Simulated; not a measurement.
# Sn4Zn10B2, r2SCAN: a self-consistent calculation at fixed positions

Program: an electronic-structure code (development build), plane waves with its own PAW datasets. The cell is a known structure type with other elements put in, then strained and with its atoms displaced. It was generated, and needn't be a real material.

## Input

Lengths are in Å, energies in eV and positions fractional. Keys for the starting density, mixing and convergence are left out.

```yaml
crystal:
  lattice:
    - [-0.001614, 0.014395, 4.904214]
    - [4.994223, -5.000647, 2.435685]
    - [5.038198, 5.043008, -2.438996]
  atoms:
    - { symbol: Sn, position: [0.680312, 0.512514, 0.836449] }
    - { symbol: Sn, position: [0.163839, 0.171673, 0.506141] }
    - { symbol: Sn, position: [0.320451, 0.497711, 0.145052] }
    - { symbol: Sn, position: [0.816761, 0.844538, 0.497757] }
    - { symbol: Zn, position: [0.201609, 0.854937, 0.273944] }
    - { symbol: Zn, position: [0.073882, 0.714937, 0.854437] }
    - { symbol: Zn, position: [0.775621, 0.144743, 0.703986] }
    - { symbol: Zn, position: [0.934304, 0.280549, 0.142994] }
    - { symbol: Zn, position: [0.288079, 0.29205, 0.86206] }
    - { symbol: Zn, position: [0.427545, 0.85367, 0.715835] }
    - { symbol: Zn, position: [0.703139, 0.719464, 0.145967] }
    - { symbol: Zn, position: [0.568797, 0.152272, 0.281948] }
    - { symbol: Zn, position: [0.746052, 0.499213, 0.493991] }
    - { symbol: Zn, position: [0.257223, 0.500215, 0.496866] }
    - { symbol: B, position: [0.23918, 0.001424, 0.993416] }
    - { symbol: B, position: [0.731697, 0.008702, 0.988309] }
kpoints:
  mp_grid: { grid: [4, 3, 3], shift: [0.0, 0.5, 0.0] }
magnetization:
  spin_polarized: false
scf:
  occupations: { method: fermi_dirac }
  lower_state_search: "off"
hamiltonian:
  pseudopotentials: { kind: paw }
  xc: r2scan
basis:
  ecutwfc: 500
```

## Result

- Free energy: -57714.1321 eV per cell, -3607.1333 eV per atom (its zero depends on the PAW datasets)
- Energy extrapolated to zero smearing: -57714.0459 eV per cell
- Valence electrons: 182
- k-points at the start of the run: 19
- Spin: not polarised

Electrons near each atom are the smooth valence density's integral over a sphere (radii in Å: Sn 1.40, Zn 1.40, B 1.15). The spheres may overlap, only waves up to 11 Å⁻¹ are summed, and the values aren't ionic charges.

| Atom | Electrons |
|---|---|
| Sn 1 | 12.50 |
| Sn 2 | 12.50 |
| Sn 3 | 12.55 |
| Sn 4 | 12.50 |
| Zn 5 | 11.29 |
| Zn 6 | 11.39 |
| Zn 7 | 11.35 |
| Zn 8 | 11.32 |
| Zn 9 | 11.42 |
| Zn 10 | 11.37 |
| Zn 11 | 11.35 |
| Zn 12 | 11.32 |
| Zn 13 | 11.54 |
| Zn 14 | 11.51 |
| B 15 | 2.28 |
| B 16 | 2.28 |

Long-wave Fourier components of the smooth valence density, as its integral over the cell times exp(-iG·r), in electrons:

| h k l | d, Å | Re | Im |
|---|---|---|---|
| 0 0 1 | 7.133 | -9.61 | 0.18 |
| 0 1 0 | 7.073 | -11.8 | -0.18 |
| 0 1 -1 | 5.029 | -8.77 | 1.78 |
| 0 1 1 | 5.016 | -10.9 | 1.05 |
| 1 0 0 | 4.418 | -0.70 | 0.13 |
| 1 0 -1 | 4.407 | 0.41 | -2.52 |
| 1 1 0 | 4.405 | -0.73 | 1.04 |
| 1 1 -1 | 4.398 | -1.28 | 1.18 |
| 0 0 2 | 3.567 | -7.92 | -2.20 |
| 0 2 0 | 3.537 | -11.7 | 0.46 |
| 1 0 1 | 3.328 | -5.14 | -3.93 |
| 1 1 1 | 3.321 | 5.71 | -0.56 |
| 1 -1 0 | 3.317 | 6.58 | 2.52 |
| 1 0 -2 | 3.314 | 6.03 | -1.37 |

This state isn't known to be the ground state.
